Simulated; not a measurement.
# CoF3H, r2SCAN: a self-consistent calculation at fixed positions

Program: an electronic-structure code (development build), plane waves with its own PAW datasets. The system is an isolated atom, molecule or cluster in a periodic box.

## Input

Lengths are in Å, energies in eV and positions fractional. Keys for the starting density, mixing and convergence are left out.

```yaml
crystal:
  lattice:
    - [13.145353, 0.0, 0.0]
    - [0.0, 14.892167, 0.0]
    - [0.0, 0.0, 14.766267]
  atoms:
    - { symbol: Co, position: [0.496627771, 0.499138784, 0.498044766] }
    - { symbol: F, position: [0.451932271, 0.601078275, 0.42664802] }
    - { symbol: F, position: [0.487844702, 0.570228401, 0.597676985] }
    - { symbol: F, position: [0.548067729, 0.398921725, 0.555527498] }
    - { symbol: H, position: [0.507314509, 0.448408008, 0.402323015] }
kpoints:
  mp_grid: { grid: [1, 1, 1], shift: [0.0, 0.0, 0.0] }
magnetization:
  spin_polarized: false
scf:
  occupations: { method: gaussian, width: 0.0276 }
  lower_state_search: "off"
hamiltonian:
  pseudopotentials: { kind: paw }
  xc: r2scan
basis:
  ecutwfc: 500
```

## Result

- Free energy: -7569.6069 eV per cell, -1513.9214 eV per atom (its zero depends on the PAW datasets)
- Energy extrapolated to zero smearing: -7569.5951 eV per cell
- Valence electrons: 39
- k-points at the start of the run: 1
- Spin: not polarised

Electrons near each atom are the smooth valence density's integral over a sphere (radii in Å: Co 1.39, F 0.96, H 0.66). The spheres may overlap, only waves up to 11 Å⁻¹ are summed, and the values aren't ionic charges.

| Atom | Electrons |
|---|---|
| Co 1 | 16.84 |
| F 2 | 6.56 |
| F 3 | 6.61 |
| F 4 | 6.58 |
| H 5 | 0.58 |

Long-wave Fourier components of the smooth valence density, as its integral over the cell times exp(-iG·r), in electrons:

| h k l | d, Å | Re | Im |
|---|---|---|---|
| 0 1 0 | 14.892 | -35.0 | 2.69 |
| 0 0 1 | 14.766 | -35.8 | 2.60 |
| 1 0 0 | 13.145 | -37.7 | -0.84 |
| 0 1 1 | 10.486 | 33.6 | -4.32 |
| 0 1 -1 | 10.486 | 30.9 | 0.39 |
| 1 1 0 | 9.855 | 36.6 | -1.86 |
| 1 -1 0 | 9.855 | 31.1 | 3.42 |
| 1 0 1 | 9.818 | 33.3 | -1.94 |
| 1 0 -1 | 9.818 | 36.0 | 3.23 |
| 1 1 1 | 8.197 | -33.9 | 3.65 |
| 1 1 -1 | 8.197 | -33.5 | -1.01 |
| 1 -1 1 | 8.197 | -26.5 | -0.21 |
| 1 -1 -1 | 8.197 | -31.0 | -4.89 |
| 0 2 0 | 7.446 | 24.6 | -4.65 |

This state isn't known to be the ground state.
